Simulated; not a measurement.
# Ge4Cu4Nb5, r2SCAN: a self-consistent calculation at fixed positions

Program: an electronic-structure code (development build), plane waves with its own PAW datasets. The cell is a known structure type with other elements put in, at an estimated volume. It was generated, and needn't be a real material.

## Input

Lengths are in Å, energies in eV and positions fractional. Keys for the starting density, mixing and convergence are left out.

```yaml
crystal:
  lattice:
    - [0.0, 0.0, 3.633224]
    - [5.141853, -5.141853, 1.816612]
    - [5.141853, 5.141853, -1.816612]
  atoms:
    - { symbol: Ge, position: [0.2481, 0.1923, 0.6885] }
    - { symbol: Ge, position: [0.4404, 0.3115, 0.1923] }
    - { symbol: Ge, position: [0.7519, 0.8077, 0.3115] }
    - { symbol: Ge, position: [0.5596, 0.6885, 0.8077] }
    - { symbol: Cu, position: [0.39695, 0.68469, 0.47859] }
    - { symbol: Cu, position: [0.08164, 0.52141, 0.68469] }
    - { symbol: Cu, position: [0.60305, 0.31531, 0.52141] }
    - { symbol: Cu, position: [0.91836, 0.47859, 0.31531] }
    - { symbol: Nb, position: [0.12863, 0.06713, 0.32439] }
    - { symbol: Nb, position: [0.19576, 0.67561, 0.06713] }
    - { symbol: Nb, position: [0.87137, 0.93287, 0.67561] }
    - { symbol: Nb, position: [0.80424, 0.32439, 0.93287] }
    - { symbol: Nb, position: [0.5, 0.0, 0.0] }
kpoints:
  mp_grid: { grid: [5, 3, 3], shift: [0.0, 0.5, 0.5] }
magnetization:
  spin_polarized: false
scf:
  occupations: { method: fermi_dirac }
  lower_state_search: "off"
hamiltonian:
  pseudopotentials: { kind: paw }
  xc: r2scan
basis:
  ecutwfc: 500
```

## Result

- Free energy: -66559.7261 eV per cell, -5119.9789 eV per atom (its zero depends on the PAW datasets)
- Energy extrapolated to zero smearing: -66559.6671 eV per cell
- Valence electrons: 197
- k-points at the start of the run: 23
- Spin: not polarised

Electrons near each atom are the smooth valence density's integral over a sphere (radii in Å: Ge 1.40, Cu 1.40, Nb 1.40). The spheres may overlap, only waves up to 11 Å⁻¹ are summed, and the values aren't ionic charges.

| Atom | Electrons |
|---|---|
| Ge 1 | 13.61 |
| Ge 2 | 13.61 |
| Ge 3 | 13.61 |
| Ge 4 | 13.61 |
| Cu 5 | 18.95 |
| Cu 6 | 18.95 |
| Cu 7 | 18.95 |
| Cu 8 | 18.95 |
| Nb 9 | 11.34 |
| Nb 10 | 11.34 |
| Nb 11 | 11.34 |
| Nb 12 | 11.34 |
| Nb 13 | 11.46 |

Long-wave Fourier components of the smooth valence density, as its integral over the cell times exp(-iG·r), in electrons:

| h k l | d, Å | Re | Im |
|---|---|---|---|
| 0 0 1 | 7.272 | -28.6 | 0.00 |
| 0 1 0 | 7.272 | -28.6 | 0.00 |
| 0 1 1 | 5.142 | 14.2 | 0.00 |
| 0 1 -1 | 5.142 | 14.2 | 0.00 |
| 0 0 2 | 3.636 | -13.1 | 0.00 |
| 0 2 0 | 3.636 | -13.1 | 0.00 |
| 1 0 0 | 3.426 | -8.71 | 0.00 |
| 1 0 -1 | 3.426 | -8.71 | 0.00 |
| 1 1 0 | 3.426 | -8.71 | 0.00 |
| 1 1 -1 | 3.426 | -8.71 | 0.00 |
| 0 1 2 | 3.252 | -11.1 | 0.00 |
| 0 1 -2 | 3.252 | 19.8 | 0.00 |
| 0 2 1 | 3.252 | 19.8 | 0.00 |
| 0 2 -1 | 3.252 | -11.1 | 0.00 |

This state isn't known to be the ground state.
